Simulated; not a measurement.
# O6Cr2, r2SCAN: a self-consistent calculation at fixed positions

Program: an electronic-structure code (development build), plane waves with its own PAW datasets. The cell is strained, with displaced atoms. It was generated, and needn't be a real material.

## Input

Lengths are in Å, energies in eV and positions fractional. Keys for the starting density, mixing and convergence are left out.

```yaml
crystal:
  lattice:
    - [2.39538594, 4.26537162, 0.00068926]
    - [2.38280588, -4.25833108, -0.00388556]
    - [0.00383302, -0.00307037, -5.71963711]
  atoms:
    - { symbol: O, position: [0.15392827, 0.46628934, 0.74636951] }
    - { symbol: O, position: [0.45378637, 0.1428073, 0.26044275] }
    - { symbol: Cr, position: [0.90237241, 0.10393836, 0.74965178], spin: 3.0 }
    - { symbol: Cr, position: [0.10029446, 0.89564946, 0.2416175], spin: 3.0 }
    - { symbol: O, position: [0.88247575, 0.88306323, 0.00211924] }
    - { symbol: O, position: [0.88621907, 0.88593227, 0.50072059] }
    - { symbol: O, position: [0.65772301, 0.19636472, 0.75043953] }
    - { symbol: O, position: [0.21583235, 0.66526017, 0.25223095] }
kpoints:
  mp_grid: { grid: [4, 4, 3], shift: [0.5, 0.0, 0.5] }
magnetization:
  spin_polarized: true
scf:
  occupations: { method: gaussian, width: 0.1448 }
hamiltonian:
  pseudopotentials: { kind: paw }
  xc: r2scan
basis:
  ecutwfc: 500
```

## Result

- Free energy: -10171.3261 eV per cell, -1271.4158 eV per atom (its zero depends on the PAW datasets)
- Energy extrapolated to zero smearing: -10171.3261 eV per cell
- Valence electrons: 64
- k-points at the start of the run: 24
- Spin: collinear, with every site's spin moment under 0.01 μB

Electrons near each atom are the smooth valence density's integral over a sphere (radii in Å: O 0.95, Cr 1.40). The spheres may overlap, only waves up to 11 Å⁻¹ are summed, and the values aren't ionic charges.

| Atom | Electrons |
|---|---|
| O 1 | 5.75 |
| O 2 | 5.81 |
| Cr 3 | 17.18 |
| Cr 4 | 17.29 |
| O 5 | 5.79 |
| O 6 | 5.74 |
| O 7 | 5.86 |
| O 8 | 5.83 |

Long-wave Fourier components of the smooth valence density, as the integral over the cell of the density times exp(-iG·r), in electrons:

| h k l | d, Å | Re | Im |
|---|---|---|---|
| 0 0 1 | 5.720 | 0.03 | -0.02 |
| 1 -1 0 | 4.262 | 2.91 | 0.33 |
| 1 0 0 | 4.173 | 21.5 | 0.30 |
| 0 1 0 | 4.163 | 22.1 | 1.39 |
| 1 -1 -1 | 3.419 | 25.3 | -0.33 |
| 1 -1 1 | 3.416 | -24.6 | -0.32 |
| 1 0 1 | 3.372 | -16.8 | 3.74 |
| 1 0 -1 | 3.370 | 17.9 | -3.68 |
| 0 1 1 | 3.368 | 18.0 | -3.06 |
| 0 1 -1 | 3.363 | -17.5 | 4.22 |
| 0 0 2 | 2.860 | -26.1 | -0.63 |
| 2 -1 0 | 2.445 | 5.90 | 13.1 |
| 1 -2 0 | 2.439 | 4.92 | -13.1 |
| 1 1 0 | 2.389 | 15.6 | 17.3 |

This state isn't known to be the ground state.
